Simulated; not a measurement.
# In3Rh3Dy3, PBE: a self-consistent calculation at fixed positions

Program: an electronic-structure code (development build), plane waves with its own PAW datasets. The cell is strained, with displaced atoms. It was generated, and needn't be a real material.

## Input

Lengths are in Å, energies in eV and positions fractional. Keys for the starting density, mixing and convergence are left out.

```yaml
crystal:
  lattice:
    - [7.340691, 0.088235, 0.071846]
    - [-3.593932, 6.277704, -0.031562]
    - [0.037327, 0.002616, 3.826247]
  atoms:
    - { symbol: In, position: [0.268827, 0.00935, 0.022338] }
    - { symbol: In, position: [0.758494, 0.768326, 0.003414] }
    - { symbol: In, position: [0.009464, 0.253013, 0.992852] }
    - { symbol: Rh, position: [0.003074, 0.009751, 0.486709] }
    - { symbol: Rh, position: [0.334727, 0.682493, 0.976542] }
    - { symbol: Rh, position: [0.653215, 0.315654, 0.040432] }
    - { symbol: Dy, position: [0.590559, 0.006888, 0.501107] }
    - { symbol: Dy, position: [0.418876, 0.408131, 0.498595] }
    - { symbol: Dy, position: [0.998134, 0.597629, 0.457245] }
kpoints:
  mp_grid: { grid: [3, 3, 5], shift: [0.5, 0.0, 0.5] }
magnetization:
  spin_polarized: false
scf:
  occupations: { method: fermi_dirac }
  lower_state_search: "off"
hamiltonian:
  pseudopotentials: { kind: paw }
  xc: pbe
basis:
  ecutwfc: 420
```

## Result

- Free energy: -67812.7074 eV per cell, -7534.7453 eV per atom (its zero depends on the PAW datasets)
- Energy extrapolated to zero smearing: -67811.5797 eV per cell
- Valence electrons: 150
- k-points at the start of the run: 23
- Spin: not polarised

Electrons near each atom are the smooth valence density's integral over a sphere (radii in Å: In 1.40, Rh 1.40, Dy 1.40). The spheres may overlap, only waves up to 11 Å⁻¹ are summed, and the values aren't ionic charges.

| Atom | Electrons |
|---|---|
| In 1 | 11.81 |
| In 2 | 11.72 |
| In 3 | 11.75 |
| Rh 4 | 16.57 |
| Rh 5 | 16.34 |
| Rh 6 | 16.42 |
| Dy 7 | 18.09 |
| Dy 8 | 18.02 |
| Dy 9 | 18.00 |

Long-wave Fourier components of the smooth valence density, as its integral over the cell times exp(-iG·r), in electrons:

| h k l | d, Å | Re | Im |
|---|---|---|---|
| 1 0 0 | 6.414 | -3.33 | -0.43 |
| 0 1 0 | 6.320 | 3.59 | -1.97 |
| 1 -1 0 | 6.281 | -2.48 | -1.84 |
| 0 0 1 | 3.826 | -4.21 | -7.43 |
| 1 1 0 | 3.693 | 9.06 | 13.2 |
| 2 -1 0 | 3.669 | 11.4 | -6.21 |
| 1 -2 0 | 3.617 | 9.95 | 13.4 |
| 1 0 1 | 3.311 | -3.22 | -4.91 |
| 1 -1 1 | 3.291 | -14.8 | 3.82 |
| 0 1 1 | 3.274 | -5.25 | 2.27 |
| 0 1 -1 | 3.271 | -1.64 | -0.62 |
| 1 0 -1 | 3.260 | -8.81 | 1.57 |
| 1 -1 -1 | 3.244 | 0.22 | -0.54 |
| 2 0 0 | 3.207 | 19.9 | 0.18 |

This state isn't known to be the ground state.
